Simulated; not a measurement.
# KRu4O8, r2SCAN: a self-consistent calculation at fixed positions

Program: an electronic-structure code (development build), plane waves with its own PAW datasets. The cell is strained, with displaced atoms. It was generated, and needn't be a real material.

## Input

Lengths are in Å, energies in eV and positions fractional. Keys for the starting density, mixing and convergence are left out.

```yaml
crystal:
  lattice:
    - [-0.043811, 0.015409, 3.157758]
    - [4.871799, -5.033742, 1.485576]
    - [4.915217, 5.033349, -1.623629]
  atoms:
    - { symbol: K, position: [0.472778, 0.011292, 0.020119] }
    - { symbol: Ru, position: [0.213033, 0.191512, 0.513992] }
    - { symbol: Ru, position: [0.369183, 0.481888, 0.18453] }
    - { symbol: Ru, position: [0.811369, 0.812311, 0.496917] }
    - { symbol: Ru, position: [0.663827, 0.514519, 0.817392] }
    - { symbol: O, position: [0.214235, 0.95378, 0.344433] }
    - { symbol: O, position: [0.185146, 0.637234, 0.95005] }
    - { symbol: O, position: [0.811788, 0.041997, 0.662694] }
    - { symbol: O, position: [0.90639, 0.33212, 0.050487] }
    - { symbol: O, position: [0.163703, 0.391633, 0.718229] }
    - { symbol: O, position: [0.519354, 0.307094, 0.37882] }
    - { symbol: O, position: [0.818591, 0.606576, 0.276569] }
    - { symbol: O, position: [0.440726, 0.692474, 0.627308] }
kpoints:
  mp_grid: { grid: [6, 3, 3], shift: [0.0, 0.0, 0.5] }
magnetization:
  spin_polarized: false
scf:
  occupations: { method: gaussian, width: 0.1381 }
  lower_state_search: "off"
hamiltonian:
  pseudopotentials: { kind: paw }
  xc: r2scan
basis:
  ecutwfc: 500
```

## Result

- Free energy: -29647.6435 eV per cell, -2280.5880 eV per atom (its zero depends on the PAW datasets)
- Energy extrapolated to zero smearing: -29647.6062 eV per cell
- Valence electrons: 121
- k-points at the start of the run: 28
- Spin: not polarised

Electrons near each atom are the smooth valence density's integral over a sphere (radii in Å: K 1.40, Ru 1.40, O 0.95). The spheres may overlap, only waves up to 11 Å⁻¹ are summed, and the values aren't ionic charges.

| Atom | Electrons |
|---|---|
| K 1 | 7.85 |
| Ru 2 | 15.50 |
| Ru 3 | 16.05 |
| Ru 4 | 15.38 |
| Ru 5 | 15.97 |
| O 6 | 5.66 |
| O 7 | 5.76 |
| O 8 | 5.66 |
| O 9 | 5.69 |
| O 10 | 5.80 |
| O 11 | 5.80 |
| O 12 | 5.80 |
| O 13 | 5.76 |

Long-wave Fourier components of the smooth valence density, as its integral over the cell times exp(-iG·r), in electrons:

| h k l | d, Å | Re | Im |
|---|---|---|---|
| 0 0 1 | 7.022 | -14.7 | 0.16 |
| 0 1 0 | 7.021 | -18.4 | -1.55 |
| 0 1 -1 | 5.041 | -18.5 | -0.36 |
| 0 1 1 | 4.892 | -22.1 | -1.63 |
| 0 0 2 | 3.511 | 7.34 | -2.87 |
| 0 2 0 | 3.510 | 10.9 | -0.36 |
| 0 1 -2 | 3.179 | 28.2 | 1.15 |
| 0 2 -1 | 3.178 | 18.3 | -1.36 |
| 0 1 2 | 3.103 | 20.1 | -2.83 |
| 0 2 1 | 3.103 | 30.7 | -2.53 |
| 1 0 -1 | 3.029 | 2.65 | -3.04 |
| 1 0 0 | 3.021 | -6.80 | -2.79 |
| 1 1 -1 | 3.004 | 3.04 | -3.11 |
| 1 1 0 | 2.980 | -5.73 | -0.74 |

This state isn't known to be the ground state.
